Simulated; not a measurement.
# Au, a composed functional: a self-consistent calculation at fixed positions

Program: an electronic-structure code (development build), plane waves with its own PAW datasets. The system is an isolated atom, molecule or cluster in a periodic box.

## Input

Lengths are in Å, energies in eV and positions fractional. Keys for the starting density, mixing and convergence are left out.

```yaml
crystal:
  lattice:
    - [11.306281, 0.0, 0.0]
    - [0.0, 8.777131, 0.0]
    - [0.0, 0.0, 9.234884]
  atoms:
    - { symbol: Au, position: [0.970592, 0.460213, 0.127879] }
kpoints:
  mp_grid: { grid: [1, 1, 1], shift: [0.0, 0.0, 0.0] }
magnetization:
  spin_polarized: false
scf:
  occupations: { method: fermi_dirac }
  lower_state_search: "off"
hamiltonian:
  pseudopotentials: { kind: paw }
  xc: { exchange: slater, correlation: lda }
basis:
  ecutwfc: 420
```

## Result

- Free energy: -12860.6204 eV per cell, -12860.6204 eV per atom (its zero depends on the PAW datasets)
- Energy extrapolated to zero smearing: -12860.5509 eV per cell
- Valence electrons: 19
- k-points at the start of the run: 1
- Spin: not polarised

Electrons near each atom are the smooth valence density's integral over a sphere (radii in Å: Au 1.40). The spheres may overlap, only waves up to 11 Å⁻¹ are summed, and the values aren't ionic charges.

| Atom | Electrons |
|---|---|
| Au 1 | 17.55 |

Long-wave Fourier components of the smooth valence density, as its integral over the cell times exp(-iG·r), in electrons:

| h k l | d, Å | Re | Im |
|---|---|---|---|
| 1 0 0 | 11.306 | 18.0 | 3.36 |
| 0 0 1 | 9.235 | 12.5 | -12.9 |
| 0 1 0 | 8.777 | -17.3 | -4.41 |
| 1 0 1 | 7.152 | 14.1 | -10.0 |
| 1 0 -1 | 7.152 | 9.52 | 14.5 |
| 1 1 0 | 6.933 | -15.6 | -7.25 |
| 1 -1 0 | 6.933 | -17.2 | 1.12 |
| 0 1 1 | 6.362 | -14.4 | 8.88 |
| 0 1 -1 | 6.362 | -8.36 | -14.7 |
| 2 0 0 | 5.653 | 15.3 | 5.92 |
| 1 1 1 | 5.545 | -15.2 | 5.88 |
| 1 1 -1 | 5.545 | -5.33 | -15.4 |
| 1 -1 1 | 5.545 | -10.5 | 12.5 |
| 1 -1 -1 | 5.545 | -12.1 | -11.0 |

This state isn't known to be the ground state.
